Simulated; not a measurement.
# Fe2O2, PBE: a self-consistent calculation at fixed positions

Program: an electronic-structure code (development build), plane waves with its own PAW datasets. The cell is a known structure type with other elements put in, at an estimated volume. It was generated, and needn't be a real material.

## Input

Lengths are in Å, energies in eV and positions fractional. Keys for the starting density, mixing and convergence are left out.

```yaml
crystal:
  lattice:
    - [2.34445788, 2.34445788, 0.0]
    - [-2.34445788, 2.34445788, 0.0]
    - [0.0, 0.0, 4.68891577]
  atoms:
    - { symbol: Fe, position: [0.0, 0.0, 0.0], spin: 4.0 }
    - { symbol: Fe, position: [0.5, 0.5, 0.5], spin: 4.0 }
    - { symbol: O, position: [0.5, 0.0, 0.25] }
    - { symbol: O, position: [0.0, 0.5, 0.75] }
kpoints:
  mp_grid: { grid: [5, 5, 4], shift: [0.5, 0.5, 0.0] }
magnetization:
  spin_polarized: true
scf:
  occupations: { method: gaussian, width: 0.0246 }
hamiltonian:
  pseudopotentials: { kind: paw }
  xc: pbe
basis:
  ecutwfc: 420
```

## Result

- Free energy: -10094.2595 eV per cell, -2523.5649 eV per atom (its zero depends on the PAW datasets)
- Energy extrapolated to zero smearing: -10094.2587 eV per cell
- Valence electrons: 44
- k-points at the start of the run: 18
- Spin: collinear
- Total spin moment of the cell: about 8.0 μB

Electrons near each atom are the smooth valence density's integral over a sphere (radii in Å: Fe 1.40, O 0.95). The spheres may overlap, only waves up to 11 Å⁻¹ are summed, and the values aren't ionic charges. The spin moments are the program's own, from other spheres that don't overlap.

| Atom | Electrons | Spin moment, μB |
|---|---|---|
| Fe 1 | 15.50 | 3.34 |
| Fe 2 | 15.50 | 3.34 |
| O 3 | 5.69 | 0.31 |
| O 4 | 5.69 | 0.31 |

Long-wave Fourier components of the smooth valence density, as its integral over the cell times exp(-iG·r), in electrons:

| h k l | d, Å | Re | Im |
|---|---|---|---|
| 0 1 1 | 2.707 | 21.3 | -8.32 |
| 0 1 -1 | 2.707 | 21.3 | 8.32 |
| 1 0 1 | 2.707 | 21.3 | 8.32 |
| 1 0 -1 | 2.707 | 21.3 | -8.32 |
| 0 0 2 | 2.345 | 12.0 | 0.00 |
| 1 1 0 | 2.345 | 12.0 | 0.00 |
| 1 -1 0 | 2.345 | 12.0 | 0.00 |
| 1 1 2 | 1.658 | 18.2 | 0.00 |
| 1 1 -2 | 1.658 | 18.2 | 0.00 |
| 1 -1 2 | 1.658 | 18.2 | 0.00 |
| 1 -1 -2 | 1.658 | 18.2 | 0.00 |
| 0 2 0 | 1.658 | 18.2 | 0.00 |
| 2 0 0 | 1.658 | 18.2 | 0.00 |
| 0 1 3 | 1.414 | 10.9 | 3.05 |

This state isn't known to be the ground state.
